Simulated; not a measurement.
# Ni2F2, PBE with spin-orbit coupling: a self-consistent calculation at fixed positions

Program: an electronic-structure code (development build), plane waves with its own PAW datasets. The cell is a known structure type with other elements put in, at an estimated volume. It was generated, and needn't be a real material.

## Input

Lengths are in Å, energies in eV and positions fractional. Keys for the starting density, mixing and convergence are left out.

```yaml
crystal:
  lattice:
    - [2.35944474, 1.75295745, 0.0]
    - [2.35944474, -1.75295745, 0.0]
    - [0.77584298, 0.0, -5.10353343]
  atoms:
    - { symbol: Ni, position: [0.5, 0.0, 0.0], spin: 2, spin_axis: [0.15029, 0.0, -0.98864] }
    - { symbol: Ni, position: [0.0, 0.5, 0.5], spin: 2, spin_axis: [0.15029, 0.0, -0.98864] }
    - { symbol: F, position: [0.4621, 0.5379, 0.75] }
    - { symbol: F, position: [0.5379, 0.4621, 0.25] }
kpoints:
  mp_grid: { grid: [6, 6, 4], shift: [0.0, 0.0, 0.5] }
magnetization:
  noncollinear: true
  spin_orbit: true
scf:
  occupations: { method: fermi_dirac, width: 0.033 }
hamiltonian:
  pseudopotentials: { kind: paw_fr }
  xc: pbe
basis:
  ecutwfc: 420
```

## Result

- Free energy: -13293.3945 eV per cell, -3323.3486 eV per atom (its zero depends on the PAW datasets)
- Energy extrapolated to zero smearing: -13293.3933 eV per cell
- Valence electrons: 50
- k-points at the start of the run: 42
- Spin: spinor wavefunctions
- Total spin moment of the cell: about (0.7, 0.0, -1.9) μB

Electrons near each atom are the smooth valence density's integral over a sphere (radii in Å: Ni 1.38, F 0.96). The spheres may overlap, only waves up to 11 Å⁻¹ are summed, and the values aren't ionic charges. The spin moments are the program's own, under a smooth weight round each atom that overlaps its neighbours', so an atom can show some of a neighbour's spin and they needn't add up to the total.

| Atom | Electrons | Spin moment (x, y, z), μB |
|---|---|---|
| Ni 1 | 17.86 | 0.32, 0.09, -0.88 |
| Ni 2 | 17.86 | 0.32, -0.09, -0.88 |
| F 3 | 6.79 | 0.09, 0.00, -0.24 |
| F 4 | 6.79 | 0.09, 0.00, -0.24 |

Long-wave Fourier components of the smooth valence density, as its integral over the cell times exp(-iG·r), in electrons:

| h k l | d, Å | Re | Im |
|---|---|---|---|
| 0 1 0 | 2.803 | -9.88 | 0.00 |
| 1 0 0 | 2.803 | -9.88 | 0.00 |
| 0 1 1 | 2.556 | 22.7 | 0.00 |
| 1 0 1 | 2.556 | -22.7 | 0.00 |
| 0 0 2 | 2.552 | 15.3 | 0.00 |
| 0 1 -1 | 2.368 | 26.1 | 0.00 |
| 1 0 -1 | 2.368 | -26.1 | 0.00 |
| 1 1 0 | 2.333 | -14.5 | 0.00 |
| 0 1 2 | 1.978 | 7.67 | 0.00 |
| 1 0 2 | 1.978 | 7.67 | 0.00 |
| 1 1 2 | 1.867 | -27.4 | 0.00 |
| 0 1 -2 | 1.807 | 7.01 | 0.00 |
| 1 0 -2 | 1.807 | 7.01 | 0.00 |
| 1 -1 0 | 1.753 | -12.7 | 0.00 |

This state isn't known to be the ground state.
